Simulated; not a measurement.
# O2Na2H2, r2SCAN: a self-consistent calculation at fixed positions

Program: an electronic-structure code (development build), plane waves with its own PAW datasets. The cell is a slab in vacuum. It was generated, and needn't be a real material.

## Input

Lengths are in Å, energies in eV and positions fractional. Keys for the starting density, mixing and convergence are left out.

```yaml
crystal:
  lattice:
    - [5.97255, 0.0, 0.0]
    - [0.916011, 3.244944, 0.0]
    - [0.0, 0.0, 18.95123923]
  atoms:
    - { symbol: O, position: [0.231917, 0.967602, 0.44851948] }
    - { symbol: O, position: [0.775671, 0.093674, 0.55148052] }
    - { symbol: Na, position: [0.841744, 0.452458, 0.46346747] }
    - { symbol: Na, position: [0.192017, 0.49196, 0.54767377] }
    - { symbol: H, position: [0.408292, 0.65873, 0.45813154] }
    - { symbol: H, position: [0.620134, 0.318232, 0.54806377] }
kpoints:
  mp_grid: { grid: [3, 6, 1], shift: [0.5, 0.5, 0.0] }
magnetization:
  spin_polarized: false
scf:
  occupations: { method: fermi_dirac }
  lower_state_search: "off"
hamiltonian:
  pseudopotentials: { kind: paw }
  xc: r2scan
efield:
  axis: 3
  dipole_correction: true
  amplitude: -0.157
basis:
  ecutwfc: 500
```

## Result

- Free energy: -4145.4557 eV per cell, -690.9093 eV per atom (its zero depends on the PAW datasets)
- Energy extrapolated to zero smearing: -4145.4557 eV per cell
- Valence electrons: 32
- k-points at the start of the run: 9
- Spin: not polarised

Electrons near each atom are the smooth valence density's integral over a sphere (radii in Å: O 0.95, Na 1.40, H 0.66). The spheres may overlap, only waves up to 11 Å⁻¹ are summed, and the values aren't ionic charges.

| Atom | Electrons |
|---|---|
| O 1 | 5.51 |
| O 2 | 5.72 |
| Na 3 | 8.32 |
| Na 4 | 8.18 |
| H 5 | 0.60 |
| H 6 | 0.94 |

Long-wave Fourier components of the smooth valence density, as its integral over the cell times exp(-iG·r), in electrons:

| h k l | d, Å | Re | Im |
|---|---|---|---|
| 0 0 1 | 18.951 | -30.4 | 0.62 |
| 0 0 2 | 9.476 | 25.8 | -1.09 |
| 0 0 3 | 6.317 | -19.1 | 1.29 |
| 1 0 0 | 5.748 | 7.53 | -0.63 |
| 1 0 1 | 5.500 | -7.70 | 0.46 |
| 1 0 -1 | 5.500 | -6.73 | 0.53 |
| 1 0 2 | 4.914 | 6.99 | 0.00 |
| 1 0 -2 | 4.914 | 5.65 | -0.21 |
| 0 0 4 | 4.738 | 11.2 | -1.15 |
| 1 0 3 | 4.251 | -5.31 | -0.71 |
| 1 0 -3 | 4.251 | -4.59 | -0.24 |
| 0 0 5 | 3.790 | -3.41 | 0.70 |
| 1 0 4 | 3.656 | 2.84 | 1.58 |
| 1 0 -4 | 3.656 | 3.74 | 0.72 |

This state isn't known to be the ground state.
